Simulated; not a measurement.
# Sr6Ge4N4, RPBE: a self-consistent calculation at fixed positions

Program: an electronic-structure code (development build), plane waves with its own PAW datasets. The cell is strained, with displaced atoms. It was generated, and needn't be a real material.

## Input

Lengths are in Å, energies in eV and positions fractional. Keys for the starting density, mixing and convergence are left out.

```yaml
crystal:
  lattice:
    - [9.11576, 0.029258, -0.080692]
    - [0.012578, 3.816892, 0.031587]
    - [-3.793484, 0.060631, 9.156407]
  atoms:
    - { symbol: Sr, position: [0.318192, 0.27439, 0.948689] }
    - { symbol: Sr, position: [0.681484, 0.754565, 0.050169] }
    - { symbol: Sr, position: [0.516992, 0.21891, 0.673676] }
    - { symbol: Sr, position: [0.477732, 0.731332, 0.334149] }
    - { symbol: Sr, position: [0.115777, 0.25032, 0.34587] }
    - { symbol: Sr, position: [0.879, 0.777262, 0.649703] }
    - { symbol: Ge, position: [0.764661, 0.257757, 0.349034] }
    - { symbol: Ge, position: [0.241159, 0.781234, 0.658544] }
    - { symbol: Ge, position: [0.906857, 0.208483, 0.941223] }
    - { symbol: Ge, position: [0.074758, 0.747236, 0.064464] }
    - { symbol: "N", position: [0.680009, 0.250863, 0.508116] }
    - { symbol: "N", position: [0.31172, 0.765057, 0.482465] }
    - { symbol: "N", position: [0.575196, 0.262016, 0.193147] }
    - { symbol: "N", position: [0.423602, 0.753122, 0.826377] }
kpoints:
  mp_grid: { grid: [2, 5, 2], shift: [0.0, 0.0, 0.5] }
magnetization:
  spin_polarized: false
scf:
  occupations: { method: fermi_dirac }
  lower_state_search: "off"
hamiltonian:
  pseudopotentials: { kind: paw }
  xc: rpbe
basis:
  ecutwfc: 420
```

## Result

- Free energy: -40058.9189 eV per cell, -2861.3514 eV per atom (its zero depends on the PAW datasets)
- Energy extrapolated to zero smearing: -40058.8816 eV per cell
- Valence electrons: 136
- k-points at the start of the run: 10
- Spin: not polarised

Electrons near each atom are the smooth valence density's integral over a sphere (radii in Å: Sr 1.40, Ge 1.40, N 1.02). The spheres may overlap, only waves up to 11 Å⁻¹ are summed, and the values aren't ionic charges.

| Atom | Electrons |
|---|---|
| Sr 1 | 8.09 |
| Sr 2 | 8.09 |
| Sr 3 | 8.11 |
| Sr 4 | 8.14 |
| Sr 5 | 8.10 |
| Sr 6 | 8.08 |
| Ge 7 | 13.44 |
| Ge 8 | 13.33 |
| Ge 9 | 13.03 |
| Ge 10 | 13.02 |
| N 11 | 4.74 |
| N 12 | 4.72 |
| N 13 | 4.84 |
| N 14 | 4.86 |

Long-wave Fourier components of the smooth valence density, as its integral over the cell times exp(-iG·r), in electrons:

| h k l | d, Å | Re | Im |
|---|---|---|---|
| 0 0 1 | 9.121 | 1.92 | -0.51 |
| 1 0 0 | 8.390 | 0.41 | 1.07 |
| 1 0 -1 | 7.904 | 0.94 | 1.79 |
| 1 0 1 | 5.238 | 26.9 | -0.50 |
| 1 0 -2 | 4.888 | 23.0 | 3.90 |
| 0 0 2 | 4.561 | 10.5 | 1.37 |
| 2 0 -1 | 4.545 | 38.3 | 2.75 |
| 2 0 0 | 4.195 | -6.73 | 2.26 |
| 2 0 -2 | 3.952 | 13.0 | 3.21 |
| 0 1 0 | 3.817 | 5.07 | 0.19 |
| 0 1 1 | 3.541 | -11.8 | 6.43 |
| 0 1 -1 | 3.500 | 11.3 | -4.54 |
| 1 1 0 | 3.490 | 28.8 | 0.74 |
| 1 0 2 | 3.477 | 4.30 | 0.37 |

This state isn't known to be the ground state.
